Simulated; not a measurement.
# NiCuHf4, PBE: a self-consistent calculation at fixed positions

Program: an electronic-structure code (development build), plane waves with its own PAW datasets. The cell is a crystal's, with a point defect. It was generated, and needn't be a real material.

## Input

Lengths are in Å, energies in eV and positions fractional. Keys for the starting density, mixing and convergence are left out.

```yaml
crystal:
  lattice:
    - [-3.348186, 3.109515, 2.732844]
    - [3.237777, -3.136394, 2.630976]
    - [3.385457, 3.173665, -2.765624]
  atoms:
    - { symbol: Ni, position: [0.253978, 0.263837, 0.011751] }
    - { symbol: Cu, position: [0.741158, 0.738463, 0.998034] }
    - { symbol: Hf, position: [0.657243, 0.138018, 0.806978] }
    - { symbol: Hf, position: [0.171895, 0.347574, 0.490863] }
    - { symbol: Hf, position: [0.335874, 0.838709, 0.177508] }
    - { symbol: Hf, position: [0.843042, 0.669316, 0.514732] }
kpoints:
  mp_grid: { grid: [5, 5, 4], shift: [0.5, 0.5, 0.5] }
magnetization:
  spin_polarized: false
scf:
  occupations: { method: fermi_dirac }
  lower_state_search: "off"
hamiltonian:
  pseudopotentials: { kind: paw }
  xc: pbe
basis:
  ecutwfc: 420
```

## Result

- Free energy: -75351.5140 eV per cell, -12558.5857 eV per atom (its zero depends on the PAW datasets)
- Energy extrapolated to zero smearing: -75351.4033 eV per cell
- Valence electrons: 141
- k-points at the start of the run: 50
- Spin: not polarised

Electrons near each atom are the smooth valence density's integral over a sphere (radii in Å: Ni 1.38, Cu 1.40, Hf 1.40). The spheres may overlap, only waves up to 11 Å⁻¹ are summed, and the values aren't ionic charges.

| Atom | Electrons |
|---|---|
| Ni 1 | 17.84 |
| Cu 2 | 18.88 |
| Hf 3 | 23.98 |
| Hf 4 | 23.98 |
| Hf 5 | 23.97 |
| Hf 6 | 23.96 |

Long-wave Fourier components of the smooth valence density, as its integral over the cell times exp(-iG·r), in electrons:

| h k l | d, Å | Re | Im |
|---|---|---|---|
| 0 0 1 | 4.582 | 6.67 | 0.62 |
| 1 -1 0 | 4.531 | 9.33 | 3.03 |
| 1 0 -1 | 4.251 | 5.11 | 0.86 |
| 0 1 -1 | 4.098 | 2.29 | -0.46 |
| 0 1 0 | 4.085 | -0.15 | 3.90 |
| 1 0 0 | 4.058 | -2.15 | -0.53 |
| 1 -1 -1 | 3.309 | -2.12 | 2.27 |
| 1 -1 1 | 3.141 | -1.49 | -0.03 |
| 1 1 -1 | 2.680 | 37.1 | -2.26 |
| 1 0 -2 | 2.624 | 43.8 | -1.47 |
| 2 -1 -1 | 2.595 | -49.5 | 3.24 |
| 0 1 -2 | 2.545 | -50.3 | 2.01 |
| 0 1 1 | 2.535 | 40.7 | 3.63 |
| 1 -2 0 | 2.527 | -52.8 | -0.34 |

This state isn't known to be the ground state.
